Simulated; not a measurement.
# Pd3Cd2ZnCa3, PBE: a self-consistent calculation at fixed positions

Program: an electronic-structure code (development build), plane waves with its own PAW datasets. The cell is a crystal's, with a point defect. It was generated, and needn't be a real material.

## Input

Lengths are in Å, energies in eV and positions fractional. Keys for the starting density, mixing and convergence are left out.

```yaml
crystal:
  lattice:
    - [7.379042, -0.076445, -0.045092]
    - [-3.755725, 6.336905, 0.200032]
    - [-0.023711, 0.107768, 3.735985]
  atoms:
    - { symbol: Pd, position: [0.339926, 0.685773, 0.037241] }
    - { symbol: Pd, position: [0.665983, 0.301263, 0.032187] }
    - { symbol: Cd, position: [0.262782, 0.004847, 0.020068] }
    - { symbol: Zn, position: [0.781915, 0.766941, 0.031954] }
    - { symbol: Cd, position: [0.953721, 0.226896, 0.080005] }
    - { symbol: Pd, position: [0.952365, 0.957519, 0.496653] }
    - { symbol: Ca, position: [0.586882, 0.018528, 0.463209] }
    - { symbol: Ca, position: [0.395545, 0.387371, 0.481683] }
    - { symbol: Ca, position: [0.026911, 0.60679, 0.441383] }
kpoints:
  mp_grid: { grid: [3, 3, 5], shift: [0.5, 0.5, 0.0] }
magnetization:
  spin_polarized: false
scf:
  occupations: { method: fermi_dirac, width: 0.0156 }
  lower_state_search: "off"
hamiltonian:
  pseudopotentials: { kind: paw }
  xc: pbe
basis:
  ecutwfc: 420
```

## Result

- Free energy: -46198.7747 eV per cell, -5133.1972 eV per atom (its zero depends on the PAW datasets)
- Energy extrapolated to zero smearing: -46198.7724 eV per cell
- Valence electrons: 136
- k-points at the start of the run: 23
- Spin: not polarised

Electrons near each atom are the smooth valence density's integral over a sphere (radii in Å: Pd 1.40, Cd 1.40, Zn 1.40, Ca 1.40). The spheres may overlap, only waves up to 11 Å⁻¹ are summed, and the values aren't ionic charges.

| Atom | Electrons |
|---|---|
| Pd 1 | 17.39 |
| Pd 2 | 17.56 |
| Cd 3 | 19.01 |
| Zn 4 | 11.61 |
| Cd 5 | 19.09 |
| Pd 6 | 17.64 |
| Ca 7 | 8.90 |
| Ca 8 | 8.53 |
| Ca 9 | 8.68 |

Long-wave Fourier components of the smooth valence density, as its integral over the cell times exp(-iG·r), in electrons:

| h k l | d, Å | Re | Im |
|---|---|---|---|
| 1 -1 0 | 6.421 | -3.12 | -0.47 |
| 1 0 0 | 6.308 | 11.0 | 0.80 |
| 0 1 0 | 6.290 | 21.3 | -4.95 |
| 0 0 1 | 3.731 | 31.4 | -22.1 |
| 2 -1 0 | 3.689 | 12.6 | 15.7 |
| 1 -2 0 | 3.678 | 14.8 | -17.6 |
| 1 1 0 | 3.614 | 25.0 | -2.86 |
| 0 1 1 | 3.292 | -4.79 | -7.32 |
| 1 -1 -1 | 3.282 | -21.9 | -6.48 |
| 1 0 1 | 3.238 | -6.13 | -8.46 |
| 2 -2 0 | 3.211 | 0.50 | -2.91 |
| 1 0 -1 | 3.186 | -9.26 | 0.75 |
| 1 -1 1 | 3.173 | -11.8 | 3.15 |
| 2 0 0 | 3.154 | -1.51 | 19.0 |

This state isn't known to be the ground state.
